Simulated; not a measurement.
# Li2Br4Rb2, BLYP: a self-consistent calculation at fixed positions

Program: an electronic-structure code (development build), plane waves with its own PAW datasets. The cell is strained, with displaced atoms. It was generated, and needn't be a real material.

## Input

Lengths are in Å, energies in eV and positions fractional. Keys for the starting density, mixing and convergence are left out.

```yaml
crystal:
  lattice:
    - [0.042134, 4.177476, -0.022798]
    - [7.612806, -2.015748, -0.145162]
    - [0.158508, 0.039985, -7.264131]
  atoms:
    - { symbol: Li, position: [0.065661, 0.211337, 0.242196] }
    - { symbol: Li, position: [0.857893, 0.788268, 0.730715] }
    - { symbol: Br, position: [0.040701, 0.989418, 0.034281] }
    - { symbol: Br, position: [0.030203, 0.995632, 0.481881] }
    - { symbol: Br, position: [0.291743, 0.615786, 0.74352] }
    - { symbol: Br, position: [0.701242, 0.389708, 0.230916] }
    - { symbol: Rb, position: [0.655395, 0.259542, 0.754603] }
    - { symbol: Rb, position: [0.347547, 0.755735, 0.23308] }
kpoints:
  mp_grid: { grid: [5, 3, 3], shift: [0.5, 0.0, 0.0] }
magnetization:
  spin_polarized: false
scf:
  occupations: { method: cold, width: 0.0408 }
  lower_state_search: "off"
hamiltonian:
  pseudopotentials: { kind: paw }
  xc: blyp
basis:
  ecutwfc: 420
```

## Result

- Free energy: -18161.3737 eV per cell, -2270.1717 eV per atom (its zero depends on the PAW datasets)
- Energy extrapolated to zero smearing: -18161.3737 eV per cell
- Valence electrons: 52
- k-points at the start of the run: 23
- Spin: not polarised

Electrons near each atom are the smooth valence density's integral over a sphere (radii in Å: Li 1.40, Br 1.40, Rb 1.40). The spheres may overlap, only waves up to 11 Å⁻¹ are summed, and the values aren't ionic charges.

| Atom | Electrons |
|---|---|
| Li 1 | 3.07 |
| Li 2 | 2.83 |
| Br 3 | 6.21 |
| Br 4 | 6.19 |
| Br 5 | 6.14 |
| Br 6 | 6.14 |
| Rb 7 | 7.45 |
| Rb 8 | 7.51 |

Long-wave Fourier components of the smooth valence density, as its integral over the cell times exp(-iG·r), in electrons:

| h k l | d, Å | Re | Im |
|---|---|---|---|
| 0 1 0 | 7.628 | 4.08 | 0.77 |
| 0 0 1 | 7.259 | 1.22 | -2.00 |
| 0 1 1 | 5.373 | 1.34 | -2.56 |
| 0 1 -1 | 5.151 | -2.22 | 2.03 |
| 1 0 0 | 4.048 | 2.99 | -1.16 |
| 1 -1 0 | 4.009 | -1.18 | -2.02 |
| 0 2 0 | 3.814 | -4.74 | 1.72 |
| 0 0 2 | 3.630 | -14.4 | -3.50 |
| 1 0 1 | 3.568 | -4.24 | -1.77 |
| 1 -1 -1 | 3.511 | -2.00 | 0.11 |
| 1 -1 1 | 3.507 | 0.04 | -1.18 |
| 1 0 -1 | 3.504 | 2.95 | 1.37 |
| 0 2 1 | 3.436 | 4.70 | -0.64 |
| 0 1 2 | 3.332 | 12.3 | 0.23 |

This state isn't known to be the ground state.
